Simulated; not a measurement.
# HCl, r2SCAN: a self-consistent calculation at fixed positions

Program: an electronic-structure code (development build), plane waves with its own PAW datasets. The cell is a known structure type with other elements put in, at an estimated volume. It was generated, and needn't be a real material.

## Input

Lengths are in Å, energies in eV and positions fractional. Keys for the starting density, mixing and convergence are left out.

```yaml
crystal:
  lattice:
    - [-2.639935, 2.68033, 0.0]
    - [2.639935, 0.0, 2.881355]
    - [2.639935, 2.68033, 0.0]
  atoms:
    - { symbol: H, position: [0.0, 0.0, 0.0] }
    - { symbol: Cl, position: [0.5, 0.0, 0.5] }
kpoints:
  mp_grid: { grid: [6, 6, 6], shift: [0.5, 0.0, 0.5] }
magnetization:
  spin_polarized: false
scf:
  occupations: { method: fermi_dirac, width: 0.0148 }
  lower_state_search: "off"
hamiltonian:
  pseudopotentials: { kind: paw }
  xc: r2scan
basis:
  ecutwfc: 500
```

## Result

- Free energy: -1097.1131 eV per cell, -548.5565 eV per atom (its zero depends on the PAW datasets)
- Energy extrapolated to zero smearing: -1097.1131 eV per cell
- Valence electrons: 8
- k-points at the start of the run: 42
- Spin: not polarised

Electrons near each atom are the smooth valence density's integral over a sphere (radii in Å: H 0.66, Cl 1.28). The spheres may overlap, only waves up to 11 Å⁻¹ are summed, and the values aren't ionic charges.

| Atom | Electrons |
|---|---|
| H 1 | 0.28 |
| Cl 2 | 5.95 |

Long-wave Fourier components of the smooth valence density, as its integral over the cell times exp(-iG·r), in electrons:

| h k l | d, Å | Re | Im |
|---|---|---|---|
| 0 0 1 | 3.150 | -3.26 | 0.00 |
| 0 1 1 | 3.150 | -3.26 | 0.00 |
| 1 0 0 | 3.150 | -3.26 | 0.00 |
| 1 -1 0 | 3.150 | -3.26 | 0.00 |
| 0 1 0 | 2.881 | 3.55 | 0.00 |
| 1 0 1 | 2.680 | 3.18 | 0.00 |
| 1 -1 -1 | 2.640 | 3.10 | 0.00 |
| 1 1 1 | 1.962 | 1.44 | 0.00 |
| 1 -1 1 | 1.962 | 1.44 | 0.00 |
| 1 0 -1 | 1.946 | 1.40 | 0.00 |
| 1 -2 -1 | 1.946 | 1.40 | 0.00 |
| 0 1 2 | 1.881 | 1.24 | 0.00 |
| 2 -1 0 | 1.881 | 1.24 | 0.00 |
| 0 1 -1 | 1.711 | -0.50 | 0.00 |

This state isn't known to be the ground state.
